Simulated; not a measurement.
# Sn7Ni7, PBE: a self-consistent calculation at fixed positions

Program: an electronic-structure code (development build), plane waves with its own PAW datasets. The cell is a slab in vacuum. It was generated, and needn't be a real material.

## Input

Lengths are in Å, energies in eV and positions fractional. Keys for the starting density, mixing and convergence are left out.

```yaml
crystal:
  lattice:
    - [3.152593, 0.0, 0.0]
    - [-0.027708, -3.307655, 0.0]
    - [0.0, 0.0, 34.73252]
  atoms:
    - { symbol: Sn, position: [0.009689, 0.983364, 0.069311] }
    - { symbol: Sn, position: [0.053196, 0.920975, 0.15922] }
    - { symbol: Sn, position: [0.051269, 0.904924, 0.254263] }
    - { symbol: Sn, position: [0.048691, 0.897976, 0.34694] }
    - { symbol: Sn, position: [0.136095, 0.79965, 0.434563] }
    - { symbol: Sn, position: [0.13604, 0.80485, 0.528279] }
    - { symbol: Sn, position: [0.173927, 0.763959, 0.61668] }
    - { symbol: Ni, position: [0.550779, 0.508082, 0.022308] }
    - { symbol: Ni, position: [0.510968, 0.466888, 0.111736] }
    - { symbol: Ni, position: [0.552371, 0.352733, 0.205493] }
    - { symbol: Ni, position: [0.566586, 0.364667, 0.298231] }
    - { symbol: Ni, position: [0.617514, 0.333001, 0.388348] }
    - { symbol: Ni, position: [0.620151, 0.324369, 0.48059] }
    - { symbol: Ni, position: [0.687977, 0.259963, 0.571456] }
kpoints:
  mp_grid: { grid: [6, 5, 1], shift: [0.0, 0.0, 0.0] }
magnetization:
  spin_polarized: false
scf:
  occupations: { method: methfessel_paxton, width: 0.02 }
  lower_state_search: "off"
hamiltonian:
  pseudopotentials: { kind: paw }
  xc: pbe
basis:
  ecutwfc: 420
```

## Result

- Free energy: -83045.4597 eV per cell, -5931.8185 eV per atom (its zero depends on the PAW datasets)
- Energy extrapolated to zero smearing: -83045.4593 eV per cell
- Valence electrons: 224
- k-points at the start of the run: 16
- Spin: not polarised

Electrons near each atom are the smooth valence density's integral over a sphere (radii in Å: Sn 1.40, Ni 1.38). The spheres may overlap, only waves up to 11 Å⁻¹ are summed, and the values aren't ionic charges.

| Atom | Electrons |
|---|---|
| Sn 1 | 12.31 |
| Sn 2 | 12.32 |
| Sn 3 | 12.32 |
| Sn 4 | 12.38 |
| Sn 5 | 12.33 |
| Sn 6 | 12.35 |
| Sn 7 | 12.22 |
| Ni 8 | 17.18 |
| Ni 9 | 17.62 |
| Ni 10 | 17.51 |
| Ni 11 | 17.55 |
| Ni 12 | 17.69 |
| Ni 13 | 17.52 |
| Ni 14 | 17.65 |

Long-wave Fourier components of the smooth valence density, as the integral over the cell of the density times exp(-iG·r), in electrons:

| h k l | d, Å | Re | Im |
|---|---|---|---|
| 0 0 1 | 34.733 | -41.7 | -91.2 |
| 0 0 2 | 17.366 | 30.0 | -31.6 |
| 0 0 3 | 11.578 | -7.32 | -3.89 |
| 0 0 4 | 8.683 | -4.40 | -29.5 |
| 0 0 5 | 6.947 | 11.7 | -4.88 |
| 0 0 6 | 5.789 | -9.05 | -7.18 |
| 0 0 7 | 4.962 | 5.27 | -13.3 |
| 0 0 8 | 4.342 | 5.74 | 1.22 |
| 0 0 9 | 3.859 | -2.20 | -10.1 |
| 0 0 10 | 3.473 | 22.7 | -0.02 |
| 0 1 0 | 3.308 | -23.2 | -22.9 |
| 0 1 1 | 3.293 | -26.8 | 20.9 |
| 0 1 -1 | 3.293 | 7.41 | 1.17 |
| 0 1 2 | 3.249 | -5.22 | 4.36 |

This state isn't known to be the ground state. Spin polarisation was switched off, and a magnetic state may lie much lower.
